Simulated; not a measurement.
# Pb2Ag2Br2O2Sb, PBE: a self-consistent calculation at fixed positions

Program: an electronic-structure code (development build), plane waves with its own PAW datasets. The cell is a crystal's, with a point defect. It was generated, and needn't be a real material.

## Input

Lengths are in Å, energies in eV and positions fractional. Keys for the starting density, mixing and convergence are left out.

```yaml
crystal:
  lattice:
    - [4.209283, 0.005716, -0.047701]
    - [0.005716, 4.268593, -0.036645]
    - [-0.132642, -0.101898, 11.553258]
  atoms:
    - { symbol: Pb, position: [0.276347, 0.289573, 0.869827] }
    - { symbol: Pb, position: [0.740367, 0.755777, 0.110514] }
    - { symbol: Ag, position: [0.239155, 0.2346, 0.331479] }
    - { symbol: Ag, position: [0.7348, 0.722133, 0.666218] }
    - { symbol: Br, position: [0.195158, 0.290775, 0.601446] }
    - { symbol: Br, position: [0.764485, 0.736593, 0.402791] }
    - { symbol: O, position: [0.709717, 0.241702, 0.005829] }
    - { symbol: O, position: [0.26239, 0.739246, 0.998322] }
    - { symbol: Sb, position: [0.538081, 0.817734, 0.858848] }
kpoints:
  mp_grid: { grid: [4, 4, 2], shift: [0.5, 0.0, 0.0] }
magnetization:
  spin_polarized: false
scf:
  occupations: { method: cold, width: 0.0351 }
  lower_state_search: "off"
hamiltonian:
  pseudopotentials: { kind: paw }
  xc: pbe
total_charge: 2
basis:
  ecutwfc: 420
```

## Result

- Free energy: -52189.6834 eV per cell, -5798.8537 eV per atom (its zero depends on the PAW datasets)
- Energy extrapolated to zero smearing: -52189.6832 eV per cell
- Valence electrons: 105
- k-points at the start of the run: 16
- Spin: not polarised

Electrons near each atom are the smooth valence density's integral over a sphere (radii in Å: Pb 1.40, Ag 1.40, Br 1.40, O 0.95, Sb 1.40). The spheres may overlap, only waves up to 11 Å⁻¹ are summed, and the values aren't ionic charges.

| Atom | Electrons |
|---|---|
| Pb 1 | 12.26 |
| Pb 2 | 11.76 |
| Ag 3 | 17.62 |
| Ag 4 | 17.88 |
| Br 5 | 5.88 |
| Br 6 | 5.82 |
| O 7 | 5.46 |
| O 8 | 5.59 |
| Sb 9 | 13.59 |

Long-wave Fourier components of the smooth valence density, as its integral over the cell times exp(-iG·r), in electrons:

| h k l | d, Å | Re | Im |
|---|---|---|---|
| 0 0 1 | 11.550 | 11.0 | 12.1 |
| 0 0 2 | 5.775 | -3.51 | 11.9 |
| 0 1 0 | 4.268 | -0.28 | 10.3 |
| 1 0 0 | 4.208 | -13.1 | 2.72 |
| 0 1 -1 | 4.026 | 18.9 | 9.30 |
| 1 0 -1 | 3.983 | -1.21 | 12.2 |
| 0 1 1 | 3.981 | -12.6 | 4.42 |
| 1 0 1 | 3.925 | -20.6 | -8.32 |
| 0 0 3 | 3.850 | 20.9 | 2.63 |
| 0 1 -2 | 3.461 | -24.7 | -4.59 |
| 1 0 -2 | 3.439 | -30.9 | 11.0 |
| 0 1 2 | 3.404 | 23.5 | 6.10 |
| 1 0 2 | 3.365 | 32.5 | -6.96 |
| 1 1 0 | 3.000 | -41.2 | -8.50 |

This state isn't known to be the ground state.
